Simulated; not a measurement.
# Sr4Si4N8, a composed functional: a self-consistent calculation at fixed positions

Program: an electronic-structure code (development build), plane waves with its own PAW datasets. The cell is a known structure type with other elements put in, at an estimated volume, with no exact symmetry. It was generated, and needn't be a real material.

## Input

Lengths are in Å, energies in eV and positions fractional. Keys for the starting density, mixing and convergence are left out.

```yaml
crystal:
  lattice:
    - [5.95984266, -0.02604799, 0.01114059]
    - [-0.03174829, 7.26627705, -0.01180835]
    - [-2.17657079, 0.00138005, 5.02443705]
  atoms:
    - { symbol: Sr, position: [0.353907, 0.560278, 0.165252] }
    - { symbol: Sr, position: [0.62802, 0.107019, 0.299205] }
    - { symbol: Sr, position: [0.638311, 0.402205, 0.810577] }
    - { symbol: Sr, position: [0.316283, 0.93621, 0.648922] }
    - { symbol: Si, position: [0.097793, 0.120402, 0.015294] }
    - { symbol: Si, position: [0.932002, 0.64352, 0.479465] }
    - { symbol: Si, position: [0.922584, 0.838918, 0.951342] }
    - { symbol: Si, position: [0.098361, 0.359058, 0.548321] }
    - { symbol: "N", position: [0.24978, 0.602174, 0.573652] }
    - { symbol: "N", position: [0.751989, 0.074538, 0.923307] }
    - { symbol: "N", position: [0.790935, 0.403634, 0.381888] }
    - { symbol: "N", position: [0.212897, 0.902982, 0.108816] }
    - { symbol: "N", position: [0.231191, 0.232647, 0.364661] }
    - { symbol: "N", position: [0.826372, 0.733709, 0.120921] }
    - { symbol: "N", position: [0.793295, 0.791387, 0.617198] }
    - { symbol: "N", position: [0.260454, 0.262983, 0.894721] }
kpoints:
  mp_grid: { grid: [4, 3, 4], shift: [0.5, 0.5, 0.0] }
magnetization:
  spin_polarized: false
scf:
  occupations: { method: cold, width: 0.1405 }
  lower_state_search: "off"
hamiltonian:
  pseudopotentials: { kind: paw }
  xc: { exchange: { pbe: 0.13, b88: 0.87 }, correlation: lyp }
basis:
  ecutwfc: 420
```

## Result

- Free energy: -19871.2144 eV per cell, -1241.9509 eV per atom (its zero depends on the PAW datasets)
- Energy extrapolated to zero smearing: -19871.2144 eV per cell
- Valence electrons: 96
- k-points at the start of the run: 24
- Spin: not polarised

Electrons near each atom are the smooth valence density's integral over a sphere (radii in Å: Sr 1.40, Si 1.40, N 1.02). The spheres may overlap, only waves up to 11 Å⁻¹ are summed, and the values aren't ionic charges.

| Atom | Electrons |
|---|---|
| Sr 1 | 8.13 |
| Sr 2 | 8.22 |
| Sr 3 | 8.14 |
| Sr 4 | 8.15 |
| Si 5 | 5.25 |
| Si 6 | 5.15 |
| Si 7 | 6.73 |
| Si 8 | 5.15 |
| N 9 | 5.03 |
| N 10 | 4.94 |
| N 11 | 5.10 |
| N 12 | 5.25 |
| N 13 | 5.04 |
| N 14 | 5.25 |
| N 15 | 5.14 |
| N 16 | 5.11 |

Long-wave Fourier components of the smooth valence density, as the integral over the cell of the density times exp(-iG·r), in electrons:

| h k l | d, Å | Re | Im |
|---|---|---|---|
| 0 1 0 | 7.266 | 1.05 | -2.55 |
| 1 0 0 | 5.473 | -2.99 | -3.02 |
| 0 0 1 | 5.029 | 0.58 | -2.30 |
| 1 0 -1 | 4.758 | -0.23 | 2.26 |
| 1 -1 0 | 4.391 | 1.51 | -6.46 |
| 1 1 0 | 4.352 | 0.98 | 6.07 |
| 0 1 -1 | 4.141 | 5.99 | -2.09 |
| 0 1 1 | 4.129 | 3.78 | 0.08 |
| 1 -1 -1 | 3.990 | 5.87 | -2.45 |
| 1 1 -1 | 3.971 | 3.68 | 2.99 |
| 0 2 0 | 3.633 | 0.75 | 1.23 |
| 1 0 1 | 3.136 | -0.78 | 0.87 |
| 1 -2 0 | 3.040 | -6.70 | -4.61 |
| 1 2 0 | 3.014 | -9.18 | 0.48 |

This state isn't known to be the ground state.
